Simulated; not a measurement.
# S2Sr2Co2, r2SCAN +U: a self-consistent calculation at fixed positions

Program: an electronic-structure code (development build), plane waves with its own PAW datasets. The cell is a known structure type with other elements put in, then strained and with its atoms displaced. It was generated, and needn't be a real material.

## Input

Lengths are in Å, energies in eV and positions fractional. Keys for the starting density, mixing and convergence are left out.

```yaml
crystal:
  lattice:
    - [4.127949, -0.108976, -0.007912]
    - [-0.108976, 4.344725, -0.02338]
    - [-0.012968, -0.038318, 6.555076]
  atoms:
    - { symbol: S, position: [0.008227, 0.541306, 0.815636] }
    - { symbol: S, position: [0.518704, 0.007439, 0.203711] }
    - { symbol: Sr, position: [0.001372, 0.507393, 0.30964] }
    - { symbol: Sr, position: [0.524154, 0.022207, 0.682611] }
    - { symbol: Co, position: [0.996078, 0.001515, 0.992796], spin: 3.0 }
    - { symbol: Co, position: [0.499042, 0.475445, 0.976929], spin: 3.0 }
kpoints:
  mp_grid: { grid: [5, 4, 3], shift: [0.5, 0.5, 0.0] }
magnetization:
  spin_polarized: true
scf:
  occupations: { method: fermi_dirac, width: 0.0182 }
hamiltonian:
  pseudopotentials: { kind: paw }
  xc: r2scan
  hubbard: { projectors: atomic, sites: [{ species: Co, l: d, u_eff: 4.57 }] }
basis:
  ecutwfc: 500
```

## Result

- Free energy: -19185.3393 eV per cell, -3197.5566 eV per atom (its zero depends on the PAW datasets)
- Energy extrapolated to zero smearing: -19185.3376 eV per cell
- Valence electrons: 66
- k-points at the start of the run: 30
- Spin: collinear
- Total spin moment of the cell: about 2.4 μB

Electrons near each atom are the smooth valence density's integral over a sphere (radii in Å: S 1.32, Sr 1.40, Co 1.39). The spheres may overlap, only waves up to 11 Å⁻¹ are summed, and the values aren't ionic charges. The spin moments are the program's own, from other spheres that don't overlap.

| Atom | Electrons | Spin moment, μB |
|---|---|---|
| S 1 | 5.56 | -0.03 |
| S 2 | 5.45 | -0.02 |
| Sr 3 | 8.15 | -0.13 |
| Sr 4 | 8.19 | -0.13 |
| Co 5 | 16.60 | 1.77 |
| Co 6 | 16.61 | 1.76 |

Long-wave Fourier components of the smooth valence density, as its integral over the cell times exp(-iG·r), in electrons:

| h k l | d, Å | Re | Im |
|---|---|---|---|
| 0 0 1 | 6.555 | 28.5 | 2.62 |
| 0 1 0 | 4.340 | 0.27 | -2.14 |
| 1 0 0 | 4.124 | 0.05 | 1.45 |
| 0 1 -1 | 3.638 | -0.60 | -4.37 |
| 0 1 1 | 3.600 | 0.02 | 0.95 |
| 1 0 -1 | 3.497 | 1.03 | 5.11 |
| 1 0 1 | 3.484 | 0.48 | -5.18 |
| 0 0 2 | 3.277 | 14.0 | 5.14 |
| 1 -1 0 | 3.070 | 10.5 | -1.95 |
| 1 1 0 | 2.916 | 11.2 | 4.90 |
| 1 -1 1 | 2.785 | 26.3 | 1.05 |
| 1 -1 -1 | 2.775 | 24.9 | -3.99 |
| 1 1 -1 | 2.675 | 26.5 | -0.76 |
| 1 1 1 | 2.653 | 23.6 | 4.47 |

This state isn't known to be the ground state.
